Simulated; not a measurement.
# Se4In2Bi, r2SCAN: a self-consistent calculation at fixed positions

Program: an electronic-structure code (development build), plane waves with its own PAW datasets. The cell is a known structure type with other elements put in, at an estimated volume. It was generated, and needn't be a real material.

## Input

Lengths are in Å, energies in eV and positions fractional. Keys for the starting density, mixing and convergence are left out.

```yaml
crystal:
  lattice:
    - [0.0, 5.870964, 0.0]
    - [5.870964, 0.0, 0.0]
    - [2.935482, 2.935482, -5.869936]
  atoms:
    - { symbol: Se, position: [0.35, 0.39, 0.74] }
    - { symbol: Se, position: [0.61, 0.09, 0.26] }
    - { symbol: Se, position: [0.91, 0.87, 0.74] }
    - { symbol: Se, position: [0.13, 0.65, 0.26] }
    - { symbol: In, position: [0.75, 0.25, 0.5] }
    - { symbol: Bi, position: [0.0, 0.0, 0.0] }
    - { symbol: In, position: [0.5, 0.5, 0.0] }
kpoints:
  mp_grid: { grid: [4, 4, 3], shift: [0.0, 0.0, 0.0] }
magnetization:
  spin_polarized: false
scf:
  occupations: { method: fermi_dirac }
  lower_state_search: "off"
hamiltonian:
  pseudopotentials: { kind: paw }
  xc: r2scan
basis:
  ecutwfc: 500
```

## Result

- Free energy: -45547.7662 eV per cell, -6506.8237 eV per atom (its zero depends on the PAW datasets)
- Energy extrapolated to zero smearing: -45547.7035 eV per cell
- Valence electrons: 105
- k-points at the start of the run: 26
- Spin: not polarised

Electrons near each atom are the smooth valence density's integral over a sphere (radii in Å: Se 1.40, In 1.40, Bi 1.40). The spheres may overlap, only waves up to 11 Å⁻¹ are summed, and the values aren't ionic charges.

| Atom | Electrons |
|---|---|
| Se 1 | 15.16 |
| Se 2 | 15.16 |
| Se 3 | 15.16 |
| Se 4 | 15.16 |
| In 5 | 11.47 |
| Bi 6 | 13.12 |
| In 7 | 11.47 |

Long-wave Fourier components of the smooth valence density, as its integral over the cell times exp(-iG·r), in electrons:

| h k l | d, Å | Re | Im |
|---|---|---|---|
| 0 0 1 | 5.870 | 8.58 | 0.00 |
| 0 1 0 | 5.251 | 3.58 | -5.34 |
| 0 1 1 | 5.251 | 3.58 | 5.34 |
| 1 0 0 | 5.251 | 3.58 | 5.34 |
| 1 0 1 | 5.251 | 3.58 | -5.34 |
| 1 1 1 | 4.151 | 9.64 | 0.00 |
| 1 -1 0 | 4.151 | 9.64 | 0.00 |
| 1 1 0 | 3.389 | 25.5 | 46.1 |
| 1 1 2 | 3.389 | 25.5 | -46.1 |
| 1 -1 1 | 3.389 | 25.5 | 46.1 |
| 1 -1 -1 | 3.389 | 25.5 | -46.1 |
| 0 1 2 | 3.256 | -1.68 | -11.6 |
| 0 1 -1 | 3.256 | -1.68 | 11.6 |
| 1 0 2 | 3.256 | -1.68 | 11.6 |

This state isn't known to be the ground state.
